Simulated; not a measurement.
# Lu6WTl2, PBE: a self-consistent calculation at fixed positions

Program: an electronic-structure code (development build), plane waves with its own PAW datasets. The cell is a known structure type with other elements put in, at an estimated volume. It was generated, and needn't be a real material.

## Input

Lengths are in Å, energies in eV and positions fractional. Keys for the starting density, mixing and convergence are left out.

```yaml
crystal:
  lattice:
    - [3.951396, 6.844017, 0.0]
    - [-3.951396, 6.844017, 0.0]
    - [0.0, 0.0, 4.245696]
  atoms:
    - { symbol: Lu, position: [0.2407, 0.7593, 0.0] }
    - { symbol: Lu, position: [0.7593, 0.0, 0.0] }
    - { symbol: Lu, position: [0.0, 0.2407, 0.0] }
    - { symbol: W, position: [0.0, 0.0, 0.5] }
    - { symbol: Lu, position: [0.6041, 0.3959, 0.5] }
    - { symbol: Lu, position: [0.3959, 0.0, 0.5] }
    - { symbol: Lu, position: [0.0, 0.6041, 0.5] }
    - { symbol: Tl, position: [0.3333, 0.3334, 0.0] }
    - { symbol: Tl, position: [0.6667, 0.6666, 0.0] }
kpoints:
  mp_grid: { grid: [3, 3, 4], shift: [0.0, 0.0, 0.0] }
magnetization:
  spin_polarized: false
scf:
  occupations: { method: fermi_dirac }
  lower_state_search: "off"
hamiltonian:
  pseudopotentials: { kind: paw }
  xc: pbe
basis:
  ecutwfc: 420
```

## Result

- Free energy: -121668.3220 eV per cell, -13518.7024 eV per atom (its zero depends on the PAW datasets)
- Energy extrapolated to zero smearing: -121668.1701 eV per cell
- Valence electrons: 190
- k-points at the start of the run: 12
- Spin: not polarised

Electrons near each atom are the smooth valence density's integral over a sphere (radii in Å: Lu 1.40, W 1.40, Tl 1.40). The spheres may overlap, only waves up to 11 Å⁻¹ are summed, and the values aren't ionic charges.

| Atom | Electrons |
|---|---|
| Lu 1 | 23.00 |
| Lu 2 | 23.00 |
| Lu 3 | 23.00 |
| W 4 | 12.54 |
| Lu 5 | 22.79 |
| Lu 6 | 22.79 |
| Lu 7 | 22.79 |
| Tl 8 | 11.53 |
| Tl 9 | 11.53 |

Long-wave Fourier components of the smooth valence density, as its integral over the cell times exp(-iG·r), in electrons:

| h k l | d, Å | Re | Im |
|---|---|---|---|
| 0 1 0 | 6.844 | 13.1 | 0.00 |
| 1 1 0 | 6.844 | 13.2 | 0.00 |
| 1 0 0 | 6.844 | 13.2 | 0.00 |
| 0 0 1 | 4.246 | 8.76 | 0.00 |
| 1 2 0 | 3.951 | -16.0 | -5.92 |
| 1 -1 0 | 3.951 | -16.0 | -5.92 |
| 2 1 0 | 3.951 | -16.0 | 5.92 |
| 0 1 1 | 3.608 | 15.0 | 0.00 |
| 0 1 -1 | 3.608 | 15.0 | 0.00 |
| 1 0 1 | 3.608 | 15.0 | 0.00 |
| 1 0 -1 | 3.608 | 15.0 | 0.00 |
| 1 1 1 | 3.608 | 15.0 | 0.00 |
| 1 1 -1 | 3.608 | 15.0 | 0.00 |
| 0 2 0 | 3.422 | 10.3 | 0.00 |

This state isn't known to be the ground state.
